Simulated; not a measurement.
# Au4Be4, PBE: a self-consistent calculation at fixed positions

Program: an electronic-structure code (development build), plane waves with its own PAW datasets. The cell is strained, with displaced atoms. It was generated, and needn't be a real material.

## Input

Lengths are in Å, energies in eV and positions fractional. Keys for the starting density, mixing and convergence are left out.

```yaml
crystal:
  lattice:
    - [4.562783, 0.085766, 0.003533]
    - [0.085766, 4.72625, -0.002582]
    - [0.003533, -0.002582, 4.637019]
  atoms:
    - { symbol: Au, position: [0.137332, 0.127626, 0.131355] }
    - { symbol: Au, position: [0.369775, 0.877734, 0.686825] }
    - { symbol: Au, position: [0.647835, 0.356755, 0.837346] }
    - { symbol: Au, position: [0.85303, 0.64156, 0.328025] }
    - { symbol: Be, position: [0.839664, 0.841105, 0.847942] }
    - { symbol: Be, position: [0.679013, 0.160722, 0.355568] }
    - { symbol: Be, position: [0.338256, 0.653714, 0.166261] }
    - { symbol: Be, position: [0.137996, 0.372177, 0.674138] }
kpoints:
  mp_grid: { grid: [4, 4, 4], shift: [0.0, 0.0, 0.0] }
magnetization:
  spin_polarized: false
scf:
  occupations: { method: fermi_dirac }
  lower_state_search: "off"
hamiltonian:
  pseudopotentials: { kind: paw }
  xc: pbe
basis:
  ecutwfc: 420
```

## Result

- Free energy: -52968.7884 eV per cell, -6621.0985 eV per atom (its zero depends on the PAW datasets)
- Energy extrapolated to zero smearing: -52968.7587 eV per cell
- Valence electrons: 84
- k-points at the start of the run: 36
- Spin: not polarised

Electrons near each atom are the smooth valence density's integral over a sphere (radii in Å: Au 1.40, Be 1.31). The spheres may overlap, only waves up to 11 Å⁻¹ are summed, and the values aren't ionic charges.

| Atom | Electrons |
|---|---|
| Au 1 | 18.18 |
| Au 2 | 18.16 |
| Au 3 | 18.17 |
| Au 4 | 18.14 |
| Be 5 | 2.25 |
| Be 6 | 2.08 |
| Be 7 | 2.12 |
| Be 8 | 2.11 |

Long-wave Fourier components of the smooth valence density, as its integral over the cell times exp(-iG·r), in electrons:

| h k l | d, Å | Re | Im |
|---|---|---|---|
| 0 1 0 | 4.724 | 2.30 | -0.34 |
| 0 0 1 | 4.637 | 5.26 | 2.50 |
| 1 0 0 | 4.561 | -0.17 | 1.83 |
| 1 1 0 | 3.343 | -0.90 | -24.9 |
| 0 1 -1 | 3.311 | -0.22 | -20.3 |
| 0 1 1 | 3.307 | 4.47 | -15.9 |
| 1 0 1 | 3.254 | 3.03 | -28.1 |
| 1 0 -1 | 3.249 | -0.27 | 23.1 |
| 1 -1 0 | 3.222 | -0.41 | -24.0 |
| 1 1 1 | 2.712 | 11.8 | 15.2 |
| 1 1 -1 | 2.711 | 7.96 | -21.3 |
| 1 -1 1 | 2.648 | 8.45 | -21.5 |
| 1 -1 -1 | 2.644 | 9.10 | 20.0 |
| 0 2 0 | 2.362 | -4.14 | 0.01 |

This state isn't known to be the ground state.
